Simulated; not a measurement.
# Yb2S4Na2, PBE +U: a self-consistent calculation at fixed positions

Program: an electronic-structure code (development build), plane waves with its own PAW datasets. The cell matches entry 4030532 of the Crystallography Open Database, at 0.988 times its volume per atom. It carries a charge of +2 e.

## Input

Lengths are in Å, energies in eV and positions fractional. Keys for the starting density, mixing and convergence are left out.

```yaml
crystal:
  lattice:
    - [3.88563775, 2.24337512, 13.10485414]
    - [-1.94281887, 1.12168756, 6.55242707]
    - [0.0, -2.24337512, 6.55242707]
  atoms:
    - { symbol: Yb, position: [0.0, 0.0, 0.0], spin: 1.0 }
    - { symbol: Yb, position: [0.5, 0.0, 0.0], spin: 1.0 }
    - { symbol: S, position: [0.128615, 0.25723, 0.25723], spin: 0.0 }
    - { symbol: S, position: [0.628615, 0.25723, 0.25723], spin: 0.0 }
    - { symbol: S, position: [0.371385, 0.74277, 0.74277], spin: 0.0 }
    - { symbol: S, position: [0.871385, 0.74277, 0.74277], spin: 0.0 }
    - { symbol: Na, position: [0.25, 0.5, 0.5], spin: 0.0 }
    - { symbol: Na, position: [0.75, 0.5, 0.5], spin: 0.0 }
kpoints:
  mp_grid: { grid: [3, 5, 5], shift: [0.5, 0.0, 0.0] }
magnetization:
  spin_polarized: true
scf:
  occupations: { method: fermi_dirac }
hamiltonian:
  pseudopotentials: { kind: paw }
  xc: pbe
  hubbard: { projectors: atomic, sites: [{ species: Yb, l: f, u_eff: 2.63 }] }
total_charge: 2
basis:
  ecutwfc: 420
```

## Result

- Free energy: -34196.1885 eV per cell, -4274.5236 eV per atom (its zero depends on the PAW datasets)
- Energy extrapolated to zero smearing: -34196.0840 eV per cell
- Valence electrons: 88
- k-points at the start of the run: 24
- Spin: collinear
- Total spin moment of the cell: about 1.4 μB

Electrons near each atom are the smooth valence density's integral over a sphere (radii in Å: Yb 1.40, S 1.32, Na 1.40). The spheres may overlap, only waves up to 11 Å⁻¹ are summed, and the values aren't ionic charges. The spin moments are the program's own, from other spheres that don't overlap.

| Atom | Electrons | Spin moment, μB |
|---|---|---|
| Yb 1 | 21.88 | 0.74 |
| Yb 2 | 21.88 | 0.74 |
| S 3 | 5.19 | -0.03 |
| S 4 | 5.19 | -0.03 |
| S 5 | 5.19 | -0.03 |
| S 6 | 5.19 | -0.03 |
| Na 7 | 8.24 | 0.00 |
| Na 8 | 8.24 | 0.00 |

Long-wave Fourier components of the smooth valence density, as the integral over the cell of the density times exp(-iG·r), in electrons:

| h k l | d, Å | Re | Im |
|---|---|---|---|
| 2 1 1 | 6.552 | 29.5 | 0.00 |
| 0 0 1 | 3.317 | 19.9 | 0.00 |
| 0 1 0 | 3.317 | 19.9 | 0.00 |
| 2 0 0 | 3.317 | 19.9 | 0.00 |
| 4 2 2 | 3.276 | 36.5 | 0.00 |
| 2 0 1 | 3.184 | 35.8 | 0.00 |
| 2 1 0 | 3.184 | 35.8 | 0.00 |
| 0 1 1 | 3.184 | 35.8 | 0.00 |
| 2 1 2 | 2.776 | 52.8 | 0.00 |
| 2 2 1 | 2.776 | 52.8 | 0.00 |
| 4 1 1 | 2.776 | 52.8 | 0.00 |
| 4 1 2 | 2.557 | 15.1 | 0.00 |
| 4 2 1 | 2.557 | 15.1 | 0.00 |
| 2 2 2 | 2.557 | 15.1 | 0.00 |

This state isn't known to be the ground state.
